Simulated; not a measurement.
# C2OSH6, r2SCAN: a self-consistent calculation at fixed positions

Program: an electronic-structure code (development build), plane waves with its own PAW datasets. The system is an isolated atom, molecule or cluster in a periodic box.

## Input

Lengths are in Å, energies in eV and positions fractional. Keys for the starting density, mixing and convergence are left out.

```yaml
crystal:
  lattice:
    - [10.253884, 0.0, 0.0]
    - [0.0, 11.776287, 0.0]
    - [0.0, 0.0, 10.352873]
  atoms:
    - { symbol: C, position: [0.459692368, 0.500254464, 0.465173734] }
    - { symbol: O, position: [0.545001714, 0.531654608, 0.366432504] }
    - { symbol: C, position: [0.452530501, 0.599287582, 0.558718639] }
    - { symbol: S, position: [0.525127724, 0.381645896, 0.553619508] }
    - { symbol: H, position: [0.369969974, 0.480098811, 0.42384685] }
    - { symbol: H, position: [0.630030026, 0.560698673, 0.406330335] }
    - { symbol: H, position: [0.418176453, 0.677858654, 0.508567691] }
    - { symbol: H, position: [0.378158167, 0.578900499, 0.633567496] }
    - { symbol: H, position: [0.534910588, 0.615524456, 0.609593456] }
    - { symbol: H, position: [0.406673823, 0.322141346, 0.564855827] }
kpoints:
  mp_grid: { grid: [1, 1, 1], shift: [0.0, 0.0, 0.0] }
magnetization:
  spin_polarized: false
scf:
  occupations: { method: gaussian, width: 0.0118 }
  lower_state_search: "off"
hamiltonian:
  pseudopotentials: { kind: paw }
  xc: r2scan
basis:
  ecutwfc: 500
```

## Result

- Free energy: -2073.0590 eV per cell, -207.3059 eV per atom (its zero depends on the PAW datasets)
- Energy extrapolated to zero smearing: -2073.0590 eV per cell
- Valence electrons: 26
- k-points at the start of the run: 1
- Spin: not polarised

Electrons near each atom are the smooth valence density's integral over a sphere (radii in Å: C 1.06, O 0.95, S 1.32, H 0.66). The spheres may overlap, only waves up to 11 Å⁻¹ are summed, and the values aren't ionic charges.

| Atom | Electrons |
|---|---|
| C 1 | 4.83 |
| O 2 | 5.97 |
| C 3 | 4.71 |
| S 4 | 5.64 |
| H 5 | 0.95 |
| H 6 | 0.92 |
| H 7 | 0.85 |
| H 8 | 0.85 |
| H 9 | 0.98 |
| H 10 | 0.70 |

Long-wave Fourier components of the smooth valence density, as its integral over the cell times exp(-iG·r), in electrons:

| h k l | d, Å | Re | Im |
|---|---|---|---|
| 0 1 0 | 11.776 | -21.2 | 0.83 |
| 0 0 1 | 10.353 | -21.2 | -1.23 |
| 1 0 0 | 10.254 | -23.2 | -0.95 |
| 0 1 1 | 7.775 | 18.0 | 1.93 |
| 0 1 -1 | 7.775 | 16.1 | -2.63 |
| 1 1 0 | 7.733 | 19.8 | -0.18 |
| 1 -1 0 | 7.733 | 18.1 | 1.17 |
| 1 0 1 | 7.285 | 20.6 | 2.45 |
| 1 0 -1 | 7.285 | 17.1 | 0.08 |
| 1 1 1 | 6.196 | -18.4 | -1.92 |
| 1 1 -1 | 6.196 | -13.6 | 0.77 |
| 1 -1 1 | 6.196 | -15.0 | -3.98 |
| 1 -1 -1 | 6.196 | -13.8 | 1.78 |
| 0 2 0 | 5.888 | 11.0 | -2.53 |

This state isn't known to be the ground state.
